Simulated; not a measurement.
# Bi2Cl2O2, a composed functional: a self-consistent calculation at fixed positions

Program: an electronic-structure code (development build), plane waves with its own PAW datasets. The cell is strained, with displaced atoms. It was generated, and needn't be a real material.

## Input

Lengths are in Å, energies in eV and positions fractional. Keys for the starting density, mixing and convergence are left out.

```yaml
crystal:
  lattice:
    - [3.798591, 0.000988, 0.003703]
    - [0.000988, 3.772198, 0.026588]
    - [0.007003, 0.050287, 7.229747]
  atoms:
    - { symbol: Bi, position: [0.19915, 0.250024, 0.338896] }
    - { symbol: Bi, position: [0.777217, 0.714678, 0.674639] }
    - { symbol: Cl, position: [0.771296, 0.692295, 0.197822] }
    - { symbol: Cl, position: [0.256918, 0.221266, 0.858663] }
    - { symbol: O, position: [0.797973, 0.281996, 0.49626] }
    - { symbol: O, position: [0.257571, 0.748386, 0.505024] }
kpoints:
  mp_grid: { grid: [5, 5, 3], shift: [0.0, 0.0, 0.5] }
magnetization:
  spin_polarized: false
scf:
  occupations: { method: fermi_dirac }
  lower_state_search: "off"
hamiltonian:
  pseudopotentials: { kind: paw }
  xc: { exchange: r2scan, correlation: pbesol }
basis:
  ecutwfc: 500
```

## Result

- Free energy: -28166.5977 eV per cell, -4694.4330 eV per atom (its zero depends on the PAW datasets)
- Energy extrapolated to zero smearing: -28166.5977 eV per cell
- Valence electrons: 56
- k-points at the start of the run: 38
- Spin: not polarised

Electrons near each atom are the smooth valence density's integral over a sphere (radii in Å: Bi 1.40, Cl 1.28, O 0.95). The spheres may overlap, only waves up to 11 Å⁻¹ are summed, and the values aren't ionic charges.

| Atom | Electrons |
|---|---|
| Bi 1 | 13.04 |
| Bi 2 | 12.71 |
| Cl 3 | 6.39 |
| Cl 4 | 6.28 |
| O 5 | 5.93 |
| O 6 | 5.81 |

Long-wave Fourier components of the smooth valence density, as its integral over the cell times exp(-iG·r), in electrons:

| h k l | d, Å | Re | Im |
|---|---|---|---|
| 0 0 1 | 7.229 | -18.3 | -0.51 |
| 1 0 0 | 3.799 | 6.26 | 0.03 |
| 0 1 0 | 3.772 | -3.93 | -0.37 |
| 0 0 2 | 3.615 | -4.00 | 2.38 |
| 1 0 1 | 3.365 | -10.7 | -2.23 |
| 0 1 1 | 3.364 | -6.67 | -0.36 |
| 1 0 -1 | 3.360 | 4.21 | 1.07 |
| 0 1 -1 | 3.325 | 10.3 | -0.92 |
| 1 1 0 | 2.677 | -11.5 | -5.73 |
| 1 -1 0 | 2.676 | 10.1 | -1.95 |
| 0 1 2 | 2.628 | 16.9 | -0.07 |
| 1 0 2 | 2.621 | 14.3 | -2.21 |
| 1 0 -2 | 2.616 | -15.9 | -3.46 |
| 0 1 -2 | 2.592 | -15.2 | -4.50 |

This state isn't known to be the ground state.
